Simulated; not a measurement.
# Pd3Tl8, PBE: a self-consistent calculation at fixed positions

Program: an electronic-structure code (development build), plane waves with its own PAW datasets. The cell is a crystal's, with a point defect. It was generated, and needn't be a real material.

## Input

Lengths are in Å, energies in eV and positions fractional. Keys for the starting density, mixing and convergence are left out.

```yaml
crystal:
  lattice:
    - [-0.012966, 6.750155, 5.5194]
    - [3.320686, -3.350689, 2.721855]
    - [3.331257, 3.349491, -2.736282]
  atoms:
    - { symbol: Pd, position: [0.116588, 0.151144, 0.887938] }
    - { symbol: Pd, position: [0.378956, 0.38768, 0.615456] }
    - { symbol: Pd, position: [0.874993, 0.851889, 0.117207] }
    - { symbol: Tl, position: [0.337354, 0.836597, 0.480792] }
    - { symbol: Tl, position: [0.839948, 0.335615, 0.97706] }
    - { symbol: Tl, position: [0.064447, 0.258635, 0.425824] }
    - { symbol: Tl, position: [0.579132, 0.746913, 0.919664] }
    - { symbol: Tl, position: [0.177743, 0.659089, 0.035028] }
    - { symbol: Tl, position: [0.66649, 0.194122, 0.507822] }
    - { symbol: Tl, position: [0.408805, 0.271874, 0.081879] }
    - { symbol: Tl, position: [0.91072, 0.737004, 0.592247] }
kpoints:
  mp_grid: { grid: [2, 4, 4], shift: [0.0, 0.5, 0.5] }
magnetization:
  spin_polarized: false
scf:
  occupations: { method: fermi_dirac }
  lower_state_search: "off"
hamiltonian:
  pseudopotentials: { kind: paw }
  xc: pbe
basis:
  ecutwfc: 420
```

## Result

- Free energy: -112471.4667 eV per cell, -10224.6788 eV per atom (its zero depends on the PAW datasets)
- Energy extrapolated to zero smearing: -112471.4058 eV per cell
- Valence electrons: 158
- k-points at the start of the run: 16
- Spin: not polarised

Electrons near each atom are the smooth valence density's integral over a sphere (radii in Å: Pd 1.40, Tl 1.40). The spheres may overlap, only waves up to 11 Å⁻¹ are summed, and the values aren't ionic charges.

| Atom | Electrons |
|---|---|
| Pd 1 | 17.41 |
| Pd 2 | 17.35 |
| Pd 3 | 17.34 |
| Tl 4 | 11.35 |
| Tl 5 | 11.39 |
| Tl 6 | 11.38 |
| Tl 7 | 11.33 |
| Tl 8 | 11.40 |
| Tl 9 | 11.31 |
| Tl 10 | 11.37 |
| Tl 11 | 11.37 |

Long-wave Fourier components of the smooth valence density, as its integral over the cell times exp(-iG·r), in electrons:

| h k l | d, Å | Re | Im |
|---|---|---|---|
| 1 0 0 | 8.543 | 12.3 | -10.7 |
| 0 0 1 | 5.239 | 11.6 | 9.29 |
| 0 1 0 | 5.223 | 1.49 | -11.2 |
| 1 -1 0 | 4.730 | 24.6 | 3.23 |
| 1 0 1 | 4.728 | 20.6 | -0.60 |
| 2 0 0 | 4.271 | 3.03 | 18.1 |
| 1 0 -1 | 4.242 | 7.29 | 12.0 |
| 0 1 -1 | 4.233 | -4.27 | 15.0 |
| 1 1 0 | 4.225 | -0.84 | 12.0 |
| 1 -1 1 | 4.137 | 10.7 | 13.5 |
| 2 -1 0 | 3.532 | 13.1 | -6.68 |
| 2 0 1 | 3.526 | 6.35 | -7.45 |
| 1 1 -1 | 3.523 | -13.7 | -7.84 |
| 2 -1 1 | 3.362 | 10.9 | 0.49 |

This state isn't known to be the ground state.
